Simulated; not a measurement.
# WSr2ZnO6, PBEsol: a self-consistent calculation at fixed positions

Program: an electronic-structure code (development build), plane waves with its own PAW datasets. The cell is a known structure type with other elements put in, at an estimated volume. It was generated, and needn't be a real material.

## Input

Lengths are in Å, energies in eV and positions fractional. Keys for the starting density, mixing and convergence are left out.

```yaml
crystal:
  lattice:
    - [0.0, 3.960788, 3.960788]
    - [3.960788, 0.0, 3.960788]
    - [3.960788, 3.960788, 0.0]
  atoms:
    - { symbol: W, position: [0.0, 0.0, 0.0] }
    - { symbol: Sr, position: [0.25, 0.25, 0.25] }
    - { symbol: Sr, position: [0.75, 0.75, 0.75] }
    - { symbol: Zn, position: [0.5, 0.5, 0.5] }
    - { symbol: O, position: [0.776, 0.224, 0.224] }
    - { symbol: O, position: [0.224, 0.776, 0.224] }
    - { symbol: O, position: [0.224, 0.776, 0.776] }
    - { symbol: O, position: [0.776, 0.224, 0.776] }
    - { symbol: O, position: [0.224, 0.224, 0.776] }
    - { symbol: O, position: [0.776, 0.776, 0.224] }
kpoints:
  mp_grid: { grid: [4, 4, 4], shift: [0.0, 0.0, 0.0] }
magnetization:
  spin_polarized: false
scf:
  occupations: { method: fermi_dirac, width: 0.0819 }
  lower_state_search: "off"
hamiltonian:
  pseudopotentials: { kind: paw }
  xc: pbesol
total_charge: -1
basis:
  ecutwfc: 420
```

## Result

- Free energy: -23879.9616 eV per cell, -2387.9962 eV per atom (its zero depends on the PAW datasets)
- Energy extrapolated to zero smearing: -23879.9120 eV per cell
- Valence electrons: 83
- k-points at the start of the run: 8
- Spin: not polarised

Electrons near each atom are the smooth valence density's integral over a sphere (radii in Å: W 1.40, Sr 1.40, Zn 1.40, O 0.95). The spheres may overlap, only waves up to 11 Å⁻¹ are summed, and the values aren't ionic charges.

| Atom | Electrons |
|---|---|
| W 1 | 15.78 |
| Sr 2 | 8.09 |
| Sr 3 | 8.09 |
| Zn 4 | 11.35 |
| O 5 | 5.87 |
| O 6 | 5.87 |
| O 7 | 5.87 |
| O 8 | 5.87 |
| O 9 | 5.87 |
| O 10 | 5.87 |

Long-wave Fourier components of the smooth valence density, as its integral over the cell times exp(-iG·r), in electrons:

| h k l | d, Å | Re | Im |
|---|---|---|---|
| 0 0 1 | 4.574 | 5.40 | 0.00 |
| 0 1 0 | 4.574 | 5.40 | 0.00 |
| 1 0 0 | 4.574 | 5.40 | 0.00 |
| 1 1 1 | 4.574 | 5.40 | 0.00 |
| 0 1 1 | 3.961 | 17.5 | 0.00 |
| 1 0 1 | 3.961 | 17.5 | 0.00 |
| 1 1 0 | 3.961 | 17.5 | 0.00 |
| 0 1 -1 | 2.801 | 15.5 | 0.00 |
| 1 0 -1 | 2.801 | 15.5 | 0.00 |
| 1 1 2 | 2.801 | 15.5 | 0.00 |
| 1 2 1 | 2.801 | 15.5 | 0.00 |
| 1 -1 0 | 2.801 | 15.5 | 0.00 |
| 2 1 1 | 2.801 | 15.5 | 0.00 |
| 0 1 2 | 2.388 | -3.03 | 0.00 |

This state isn't known to be the ground state.
